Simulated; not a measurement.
# WBr2O2, r2SCAN with spin-orbit coupling: a self-consistent calculation at fixed positions

Program: an electronic-structure code (development build), plane waves with its own PAW datasets. The cell is a known structure type with other elements put in, then strained and with its atoms displaced. It was generated, and needn't be a real material.

## Input

Lengths are in Å, energies in eV and positions fractional. Keys for the starting density, mixing and convergence are left out.

```yaml
crystal:
  lattice:
    - [-0.021632, 3.690257, -0.03491]
    - [3.556158, -0.020765, 0.01332]
    - [1.73772, 1.909075, -7.937662]
  atoms:
    - { symbol: W, position: [0.970718, 0.002107, 0.99574], spin: 1, spin_axis: [0.20819, 0.22872, -0.95097] }
    - { symbol: Br, position: [0.152372, 0.174232, 0.689249] }
    - { symbol: Br, position: [0.795467, 0.875437, 0.31214] }
    - { symbol: O, position: [0.482686, 0.001075, 0.017492] }
    - { symbol: O, position: [0.975416, 0.482727, 0.014683] }
kpoints:
  mp_grid: { grid: [5, 5, 3], shift: [0.5, 0.0, 0.5] }
magnetization:
  noncollinear: true
  spin_orbit: true
scf:
  occupations: { method: fermi_dirac, width: 0.1253 }
hamiltonian:
  pseudopotentials: { kind: paw_fr }
  xc: r2scan
basis:
  ecutwfc: 500
```

## Result

- Free energy: -17090.6989 eV per cell, -3418.1398 eV per atom (its zero depends on the PAW datasets)
- Energy extrapolated to zero smearing: -17090.6875 eV per cell
- Valence electrons: 40
- k-points at the start of the run: 75
- Spin: spinor wavefunctions, with every site's spin moment under 0.01 μB

Electrons near each atom are the smooth valence density's integral over a sphere (radii in Å: W 1.40, Br 1.40, O 0.95). The spheres may overlap, only waves up to 11 Å⁻¹ are summed, and the values aren't ionic charges.

| Atom | Electrons |
|---|---|
| W 1 | 13.93 |
| Br 2 | 6.12 |
| Br 3 | 6.10 |
| O 4 | 5.93 |
| O 5 | 6.03 |

Long-wave Fourier components of the smooth valence density, as the integral over the cell of the density times exp(-iG·r), in electrons:

| h k l | d, Å | Re | Im |
|---|---|---|---|
| 0 0 1 | 7.926 | 19.2 | -0.87 |
| 0 0 2 | 3.963 | 12.9 | -1.43 |
| 1 0 1 | 3.608 | 13.3 | 2.90 |
| 1 0 0 | 3.579 | 11.5 | 2.33 |
| 0 1 0 | 3.475 | 12.5 | -1.32 |
| 0 1 1 | 3.464 | 11.9 | -1.16 |
| 1 0 2 | 3.052 | 1.66 | 1.28 |
| 1 0 -1 | 2.999 | 1.40 | 0.29 |
| 0 1 -1 | 2.960 | 1.77 | 0.05 |
| 0 1 2 | 2.940 | 1.55 | 0.51 |
| 0 0 3 | 2.642 | 17.9 | -2.03 |
| 1 -1 0 | 2.575 | 1.61 | 1.80 |
| 1 1 1 | 2.546 | 1.76 | 0.54 |
| 1 -1 1 | 2.463 | -2.89 | 1.24 |

This state isn't known to be the ground state.
